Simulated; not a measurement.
# SrCl2, Hartree-Fock: a self-consistent calculation at fixed positions

Program: an electronic-structure code (development build), plane waves with its own PAW datasets. The cell is a known structure type with other elements put in, then strained and with its atoms displaced. It was generated, and needn't be a real material.

## Input

Lengths are in Å, energies in eV and positions fractional. Keys for the starting density, mixing and convergence are left out.

```yaml
crystal:
  lattice:
    - [0.044901, 3.58534, 3.552405]
    - [3.638292, 0.03745, 3.559856]
    - [3.646643, 3.601142, 0.029099]
  atoms:
    - { symbol: Sr, position: [0.002469, 0.016094, 0.988931] }
    - { symbol: Cl, position: [0.248426, 0.257466, 0.248601] }
    - { symbol: Cl, position: [0.766022, 0.758992, 0.735008] }
kpoints:
  mp_grid: { grid: [3, 3, 3], shift: [0, 0, 0] }
magnetization:
  spin_polarized: false
scf:
  occupations: { method: fermi_dirac }
hamiltonian:
  pseudopotentials: { kind: paw }
  xc: hf
basis:
  ecutwfc: 420
```

## Result

The hybrid ran on the mesh above. Its free energy and density were then corrected to a 5×5×4 mesh, by adding the change that a PBE run showed between the two meshes.

- Free energy: -5641.2667 eV per cell, -1880.4222 eV per atom (its zero depends on the PAW datasets)
- Valence electrons: 24
- k-points at the start of the run: 14
- Spin: not polarised

Electrons near each atom are the smooth valence density's integral over a sphere (radii in Å: Sr 1.40, Cl 1.28). The spheres may overlap, only waves up to 11 Å⁻¹ are summed, and the values aren't ionic charges.

| Atom | Electrons |
|---|---|
| Sr 1 | 7.86 |
| Cl 2 | 6.30 |
| Cl 3 | 6.30 |

Long-wave Fourier components of the smooth valence density, as its integral over the cell times exp(-iG·r), in electrons:

| h k l | d, Å | Re | Im |
|---|---|---|---|
| 1 1 1 | 4.175 | 6.02 | -0.28 |
| 0 0 1 | 4.129 | 5.70 | 0.41 |
| 0 1 0 | 4.117 | 6.15 | -0.62 |
| 1 0 0 | 4.106 | 6.68 | -0.12 |
| 0 1 1 | 3.620 | -3.46 | -0.18 |
| 1 0 1 | 3.574 | -3.41 | 0.25 |
| 1 1 0 | 3.541 | -3.34 | 0.22 |
| 1 1 2 | 2.562 | 9.17 | 0.12 |
| 1 2 1 | 2.544 | 8.99 | -1.07 |
| 1 -1 0 | 2.525 | 8.91 | 0.35 |
| 2 1 1 | 2.523 | 8.89 | -0.71 |
| 1 0 -1 | 2.519 | 8.83 | -0.81 |
| 0 1 -1 | 2.508 | 8.72 | -1.15 |
| 1 2 2 | 2.192 | 2.77 | -0.22 |

This state isn't known to be the ground state.
